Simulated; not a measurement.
# Na12P4S16, a composed functional: a self-consistent calculation at fixed positions

Program: an electronic-structure code (development build), plane waves with its own PAW datasets. The cell is strained, with displaced atoms. It was generated, and needn't be a real material.

## Input

Lengths are in Å, energies in eV and positions fractional. Keys for the starting density, mixing and convergence are left out.

```yaml
crystal:
  lattice:
    - [7.017805, 0.172157, -7.216039]
    - [0.047106, 7.035376, -0.122853]
    - [6.780004, -0.077945, 6.982417]
  atoms:
    - { symbol: Na, position: [0.28701, 0.489629, 0.714519] }
    - { symbol: Na, position: [0.778898, 0.498556, 0.202433] }
    - { symbol: Na, position: [0.466475, 0.995159, 0.02406] }
    - { symbol: Na, position: [0.952419, 0.986514, 0.542079] }
    - { symbol: Na, position: [0.210329, 0.008693, 0.266175] }
    - { symbol: Na, position: [0.715819, 0.024239, 0.769447] }
    - { symbol: Na, position: [0.036924, 0.501988, 0.954703] }
    - { symbol: Na, position: [0.514071, 0.509248, 0.462966] }
    - { symbol: Na, position: [0.999662, 0.981532, 0.007058] }
    - { symbol: Na, position: [0.500987, 0.016053, 0.489824] }
    - { symbol: Na, position: [0.980436, 0.496348, 0.509353] }
    - { symbol: Na, position: [0.514066, 0.521093, 0.016071] }
    - { symbol: P, position: [0.238694, 0.006115, 0.745053] }
    - { symbol: P, position: [0.750988, 0.974472, 0.247736] }
    - { symbol: P, position: [0.253151, 0.509913, 0.24403] }
    - { symbol: P, position: [0.755588, 0.491327, 0.734195] }
    - { symbol: S, position: [0.076541, 0.327219, 0.248195] }
    - { symbol: S, position: [0.560925, 0.336327, 0.745489] }
    - { symbol: S, position: [0.245576, 0.687111, 0.080769] }
    - { symbol: S, position: [0.752814, 0.698245, 0.576615] }
    - { symbol: S, position: [0.260158, 0.635116, 0.422128] }
    - { symbol: S, position: [0.749315, 0.639176, 0.914008] }
    - { symbol: S, position: [0.397155, 0.307743, 0.24013] }
    - { symbol: S, position: [0.896855, 0.296793, 0.761679] }
    - { symbol: S, position: [0.24849, 0.155102, 0.570869] }
    - { symbol: S, position: [0.75728, 0.154619, 0.074137] }
    - { symbol: S, position: [0.07522, 0.811155, 0.75493] }
    - { symbol: S, position: [0.584423, 0.814095, 0.256565] }
    - { symbol: S, position: [0.420077, 0.82387, 0.744492] }
    - { symbol: S, position: [0.913727, 0.847294, 0.252043] }
    - { symbol: S, position: [0.262338, 0.174065, 0.919196] }
    - { symbol: S, position: [0.744303, 0.167927, 0.417182] }
kpoints:
  mp_grid: { grid: [2, 3, 2], shift: [0.5, 0.5, 0.5] }
magnetization:
  spin_polarized: false
scf:
  occupations: { method: fermi_dirac }
  lower_state_search: "off"
hamiltonian:
  pseudopotentials: { kind: paw }
  xc: { exchange: { b88: 0.5, pbe: 0.5 }, correlation: pbe }
total_charge: 2
basis:
  ecutwfc: 420
```

## Result

- Free energy: -35371.5350 eV per cell, -1105.3605 eV per atom (its zero depends on the PAW datasets)
- Energy extrapolated to zero smearing: -35371.3126 eV per cell
- Valence electrons: 222
- k-points at the start of the run: 6
- Spin: not polarised

Electrons near each atom are the smooth valence density's integral over a sphere (radii in Å: Na 1.40, P 1.39, S 1.32). The spheres may overlap, only waves up to 11 Å⁻¹ are summed, and the values aren't ionic charges.

| Atom | Electrons |
|---|---|
| Na 1 | 8.26 |
| Na 2 | 8.23 |
| Na 3 | 8.27 |
| Na 4 | 8.29 |
| Na 5 | 8.27 |
| Na 6 | 8.27 |
| Na 7 | 8.24 |
| Na 8 | 8.24 |
| Na 9 | 8.24 |
| Na 10 | 8.24 |
| Na 11 | 8.20 |
| Na 12 | 8.21 |
| P 13 | 5.23 |
| P 14 | 5.74 |
| P 15 | 5.66 |
| P 16 | 5.39 |
| S 17 | 5.26 |
| S 18 | 5.22 |
| S 19 | 5.44 |
| S 20 | 5.33 |
| S 21 | 5.55 |
| S 22 | 5.44 |
| S 23 | 5.48 |
| S 24 | 5.54 |
| S 25 | 5.44 |
| S 26 | 5.33 |
| S 27 | 5.31 |
| S 28 | 5.43 |
| S 29 | 5.26 |
| S 30 | 5.69 |
| S 31 | 5.39 |
| S 32 | 5.35 |

Long-wave Fourier components of the smooth valence density, as its integral over the cell times exp(-iG·r), in electrons:

| h k l | d, Å | Re | Im |
|---|---|---|---|
| 1 0 0 | 10.057 | -0.84 | 1.58 |
| 0 0 1 | 9.728 | 0.64 | 0.17 |
| 1 0 -1 | 7.093 | 2.96 | -2.41 |
| 0 1 0 | 7.032 | 1.06 | 0.20 |
| 1 0 1 | 6.896 | 0.31 | -0.17 |
| 1 1 0 | 5.857 | 0.89 | 2.25 |
| 0 1 -1 | 5.739 | -2.06 | 2.06 |
| 1 -1 0 | 5.673 | 2.88 | 0.79 |
| 0 1 1 | 5.659 | 1.19 | 0.30 |
| 1 1 -1 | 5.083 | 5.36 | -6.40 |
| 2 0 0 | 5.029 | -0.81 | 5.65 |
| 1 1 1 | 4.955 | -2.00 | -3.57 |
| 1 -1 -1 | 4.909 | -1.87 | 1.02 |
| 1 -1 1 | 4.893 | -1.81 | -8.45 |

This state isn't known to be the ground state.
